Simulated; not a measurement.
# Ba2Au4S4, r2SCAN: a self-consistent calculation at fixed positions

Program: an electronic-structure code (development build), plane waves with its own PAW datasets. The cell matches entry 4345844 of the Crystallography Open Database, at 0.974 times its volume per atom.

## Input

Lengths are in Å, energies in eV and positions fractional. Keys for the starting density, mixing and convergence are left out.

```yaml
crystal:
  lattice:
    - [0.0, 6.334318, 0.0]
    - [6.334318, 0.0, 0.0]
    - [3.167159, 3.167159, -6.338164]
  atoms:
    - { symbol: Ba, position: [0.375, 0.625, 0.75] }
    - { symbol: Ba, position: [0.625, 0.375, 0.25] }
    - { symbol: Au, position: [0.0, 0.5, 0.5] }
    - { symbol: Au, position: [0.5, 0.0, 0.0] }
    - { symbol: Au, position: [0.0, 0.0, 0.5] }
    - { symbol: Au, position: [0.0, 0.0, 0.0] }
    - { symbol: S, position: [0.1303, 0.3803, 0.2394] }
    - { symbol: S, position: [0.3803, 0.1303, 0.7394] }
    - { symbol: S, position: [0.8697, 0.6197, 0.7606] }
    - { symbol: S, position: [0.6197, 0.8697, 0.2606] }
kpoints:
  mp_grid: { grid: [3, 3, 3], shift: [0.0, 0.0, 0.5] }
magnetization:
  spin_polarized: false
scf:
  occupations: { method: fermi_dirac }
  lower_state_search: "off"
hamiltonian:
  pseudopotentials: { kind: paw }
  xc: r2scan
basis:
  ecutwfc: 500
```

## Result

- Free energy: -68217.0480 eV per cell, -6821.7048 eV per atom (its zero depends on the PAW datasets)
- Energy extrapolated to zero smearing: -68217.0479 eV per cell
- Valence electrons: 120
- k-points at the start of the run: 6
- Spin: not polarised

Electrons near each atom are the smooth valence density's integral over a sphere (radii in Å: Ba 1.40, Au 1.40, S 1.32). The spheres may overlap, only waves up to 11 Å⁻¹ are summed, and the values aren't ionic charges.

| Atom | Electrons |
|---|---|
| Ba 1 | 7.36 |
| Ba 2 | 7.36 |
| Au 3 | 17.99 |
| Au 4 | 17.99 |
| Au 5 | 17.99 |
| Au 6 | 17.99 |
| S 7 | 5.59 |
| S 8 | 5.59 |
| S 9 | 5.59 |
| S 10 | 5.59 |

Long-wave Fourier components of the smooth valence density, as its integral over the cell times exp(-iG·r), in electrons:

| h k l | d, Å | Re | Im |
|---|---|---|---|
| 0 1 0 | 5.666 | 22.6 | 0.00 |
| 0 1 1 | 5.666 | 22.6 | 0.00 |
| 1 0 0 | 5.666 | 22.6 | 0.00 |
| 1 0 1 | 5.666 | -22.6 | 0.00 |
| 1 1 0 | 3.658 | -4.56 | 0.00 |
| 1 1 2 | 3.658 | 4.56 | 0.00 |
| 1 -1 1 | 3.658 | 4.56 | 0.00 |
| 1 -1 -1 | 3.658 | -4.56 | 0.00 |
| 0 1 2 | 3.515 | 31.6 | 0.00 |
| 0 1 -1 | 3.515 | 31.6 | 0.00 |
| 1 0 2 | 3.515 | 31.6 | 0.00 |
| 1 0 -1 | 3.515 | -31.6 | 0.00 |
| 0 0 2 | 3.169 | 29.9 | 0.00 |
| 0 2 1 | 3.167 | 18.9 | 0.00 |

This state isn't known to be the ground state.
